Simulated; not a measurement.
# Ta3B4, revPBE: a self-consistent calculation at fixed positions

Program: an electronic-structure code (development build), plane waves with its own PAW datasets. The cell is strained, with displaced atoms. It was generated, and needn't be a real material.

## Input

Lengths are in Å, energies in eV and positions fractional. Keys for the starting density, mixing and convergence are left out.

```yaml
crystal:
  lattice:
    - [-0.028534, -0.035304, 3.105197]
    - [3.306696, 0.039873, -0.029993]
    - [1.752451, 7.035976, -1.646549]
  atoms:
    - { symbol: Ta, position: [0.50964, 0.027027, 5.9e-05] }
    - { symbol: B, position: [0.356902, 0.640017, 0.742112] }
    - { symbol: B, position: [0.639692, 0.373875, 0.258848] }
    - { symbol: Ta, position: [0.150178, 0.814277, 0.352925] }
    - { symbol: Ta, position: [0.80642, 0.172899, 0.652058] }
    - { symbol: B, position: [0.962892, 0.537708, 0.900353] }
    - { symbol: B, position: [0.067671, 0.448719, 0.107955] }
kpoints:
  mp_grid: { grid: [6, 6, 3], shift: [0.0, 0.0, 0.5] }
magnetization:
  spin_polarized: false
scf:
  occupations: { method: fermi_dirac, width: 0.0676 }
  lower_state_search: "off"
hamiltonian:
  pseudopotentials: { kind: paw }
  xc: revpbe
basis:
  ecutwfc: 420
```

## Result

- Free energy: -30453.9761 eV per cell, -4350.5680 eV per atom (its zero depends on the PAW datasets)
- Energy extrapolated to zero smearing: -30453.9624 eV per cell
- Valence electrons: 51
- k-points at the start of the run: 56
- Spin: not polarised

Electrons near each atom are the smooth valence density's integral over a sphere (radii in Å: Ta 1.40, B 1.15). The spheres may overlap, only waves up to 11 Å⁻¹ are summed, and the values aren't ionic charges.

| Atom | Electrons |
|---|---|
| Ta 1 | 11.82 |
| B 2 | 3.24 |
| B 3 | 3.26 |
| Ta 4 | 11.52 |
| Ta 5 | 11.52 |
| B 6 | 3.80 |
| B 7 | 3.80 |

Long-wave Fourier components of the smooth valence density, as the integral over the cell of the density times exp(-iG·r), in electrons:

| h k l | d, Å | Re | Im |
|---|---|---|---|
| 0 0 1 | 6.995 | 1.80 | 0.10 |
| 0 0 2 | 3.498 | 0.49 | 0.12 |
| 0 1 1 | 3.234 | 8.78 | -1.02 |
| 0 1 0 | 3.200 | 8.05 | -1.02 |
| 1 0 -1 | 3.045 | -0.31 | 1.07 |
| 1 0 0 | 3.016 | 0.55 | 0.98 |
| 0 1 2 | 2.728 | -5.32 | -1.22 |
| 0 1 -1 | 2.667 | -5.16 | -1.81 |
| 1 0 -2 | 2.611 | -13.2 | -1.53 |
| 1 0 1 | 2.558 | -12.7 | -1.10 |
| 0 0 3 | 2.332 | 13.0 | -0.36 |
| 1 -1 -1 | 2.283 | 4.18 | 0.80 |
| 1 1 0 | 2.243 | 4.02 | 2.52 |
| 1 -1 -2 | 2.192 | -9.99 | -0.94 |

This state isn't known to be the ground state.
